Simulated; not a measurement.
# ErO4Bi2Cl, PBE: a self-consistent calculation at fixed positions

Program: an electronic-structure code (development build), plane waves with its own PAW datasets. The cell matches entry 1526503 of the Crystallography Open Database, at 0.974 times its volume per atom.

## Input

Lengths are in Å, energies in eV and positions fractional. Keys for the starting density, mixing and convergence are left out.

```yaml
crystal:
  lattice:
    - [3.80749078, 0.0, 0.0]
    - [0.0, 3.80749078, 0.0]
    - [0.0, 0.0, 8.79886905]
  atoms:
    - { symbol: Er, position: [0.0, 0.0, 0.0] }
    - { symbol: O, position: [0.5, 0.0, 0.848] }
    - { symbol: O, position: [0.0, 0.5, 0.848] }
    - { symbol: O, position: [0.5, 0.0, 0.152] }
    - { symbol: O, position: [0.0, 0.5, 0.152] }
    - { symbol: Bi, position: [0.5, 0.5, 0.7196] }
    - { symbol: Bi, position: [0.5, 0.5, 0.2804] }
    - { symbol: Cl, position: [0.0, 0.0, 0.5] }
kpoints:
  mp_grid: { grid: [5, 5, 2], shift: [0.0, 0.0, 0.5] }
magnetization:
  spin_polarized: true
scf:
  occupations: { method: fermi_dirac }
hamiltonian:
  pseudopotentials: { kind: paw }
  xc: pbe
basis:
  ecutwfc: 420
```

## Result

- Free energy: -40234.9872 eV per cell, -5029.3734 eV per atom (its zero depends on the PAW datasets)
- Energy extrapolated to zero smearing: -40234.9831 eV per cell
- Valence electrons: 83
- k-points at the start of the run: 25 (the crystal's symmetry wasn't imposed)
- Spin: collinear
- Total spin moment of the cell: about 3.0 μB

Electrons near each atom are the smooth valence density's integral over a sphere (radii in Å: Er 1.40, O 0.95, Bi 1.40, Cl 1.28). The spheres may overlap, only waves up to 11 Å⁻¹ are summed, and the values aren't ionic charges. The spin moments are the program's own, from other spheres that don't overlap.

| Atom | Electrons | Spin moment, μB |
|---|---|---|
| Er 1 | 20.04 | 2.88 |
| O 2 | 5.73 | 0.02 |
| O 3 | 5.73 | 0.03 |
| O 4 | 5.73 | 0.02 |
| O 5 | 5.73 | 0.03 |
| Bi 6 | 12.78 | 0.00 |
| Bi 7 | 12.78 | 0.00 |
| Cl 8 | 6.20 | 0.00 |

Long-wave Fourier components of the smooth valence density, as its integral over the cell times exp(-iG·r), in electrons:

| h k l | d, Å | Re | Im |
|---|---|---|---|
| 0 0 1 | 8.799 | 22.4 | 0.00 |
| 0 0 2 | 4.399 | -4.13 | 0.00 |
| 0 1 0 | 3.808 | 1.88 | 0.00 |
| 1 0 0 | 3.808 | 1.88 | 0.00 |
| 0 1 1 | 3.494 | 15.1 | 0.00 |
| 0 1 -1 | 3.494 | 15.1 | 0.00 |
| 1 0 1 | 3.494 | 15.1 | 0.00 |
| 1 0 -1 | 3.494 | 15.1 | 0.00 |
| 0 0 3 | 2.933 | 1.99 | 0.00 |
| 0 1 2 | 2.879 | 31.3 | 0.00 |
| 0 1 -2 | 2.879 | 31.3 | 0.00 |
| 1 0 2 | 2.879 | 31.3 | 0.00 |
| 1 0 -2 | 2.879 | 31.3 | 0.00 |
| 1 1 0 | 2.692 | 13.5 | 0.00 |

This state isn't known to be the ground state. An open f shell has many self-consistent states, and a run often ends in a higher one.
